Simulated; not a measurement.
# Te4CdAl2, r2SCAN: a self-consistent calculation at fixed positions

Program: an electronic-structure code (development build), plane waves with its own PAW datasets. The cell is strained, with displaced atoms. It was generated, and needn't be a real material.

## Input

Lengths are in Å, energies in eV and positions fractional. Keys for the starting density, mixing and convergence are left out.

```yaml
crystal:
  lattice:
    - [-0.098812, 5.87547, 0.017341]
    - [5.91467, -0.098812, -0.000976]
    - [2.90892, 2.870717, -5.947486]
  atoms:
    - { symbol: Te, position: [0.358838, 0.379803, 0.757168] }
    - { symbol: Te, position: [0.617985, 0.124454, 0.257152] }
    - { symbol: Te, position: [0.888035, 0.868399, 0.753948] }
    - { symbol: Te, position: [0.113911, 0.62332, 0.266253] }
    - { symbol: Cd, position: [0.979695, 0.02291, 0.000806] }
    - { symbol: Al, position: [0.746107, 0.260799, 0.508095] }
    - { symbol: Al, position: [0.506612, 0.501508, 0.997577] }
kpoints:
  mp_grid: { grid: [4, 4, 3], shift: [0.0, 0.5, 0.0] }
magnetization:
  spin_polarized: false
scf:
  occupations: { method: fermi_dirac }
  lower_state_search: "off"
hamiltonian:
  pseudopotentials: { kind: paw }
  xc: r2scan
basis:
  ecutwfc: 500
```

## Result

- Free energy: -37330.7545 eV per cell, -5332.9649 eV per atom (its zero depends on the PAW datasets)
- Energy extrapolated to zero smearing: -37330.7545 eV per cell
- Valence electrons: 90
- k-points at the start of the run: 24
- Spin: not polarised

Electrons near each atom are the smooth valence density's integral over a sphere (radii in Å: Te 1.40, Cd 1.40, Al 1.40). The spheres may overlap, only waves up to 11 Å⁻¹ are summed, and the values aren't ionic charges.

| Atom | Electrons |
|---|---|
| Te 1 | 14.36 |
| Te 2 | 14.36 |
| Te 3 | 14.33 |
| Te 4 | 14.28 |
| Cd 5 | 19.17 |
| Al 6 | 2.16 |
| Al 7 | 2.15 |

Long-wave Fourier components of the smooth valence density, as the integral over the cell of the density times exp(-iG·r), in electrons:

| h k l | d, Å | Re | Im |
|---|---|---|---|
| 0 0 1 | 5.956 | 16.7 | 0.05 |
| 0 1 1 | 5.296 | 15.1 | -2.29 |
| 0 1 0 | 5.295 | 14.5 | -3.46 |
| 1 0 0 | 5.280 | 17.4 | 2.42 |
| 1 0 1 | 5.255 | 16.6 | 2.31 |
| 1 -1 0 | 4.238 | 15.2 | 3.06 |
| 1 1 1 | 4.098 | 15.7 | -0.02 |
| 1 -1 -1 | 3.460 | 19.1 | -37.9 |
| 1 -1 1 | 3.446 | 16.8 | 45.9 |
| 1 1 0 | 3.383 | 14.2 | 41.2 |
| 1 1 2 | 3.370 | 13.0 | -41.8 |
| 1 0 -1 | 3.298 | 11.5 | 0.44 |
| 0 1 2 | 3.296 | 13.2 | -4.23 |
| 0 1 -1 | 3.296 | 14.4 | -1.50 |

This state isn't known to be the ground state.
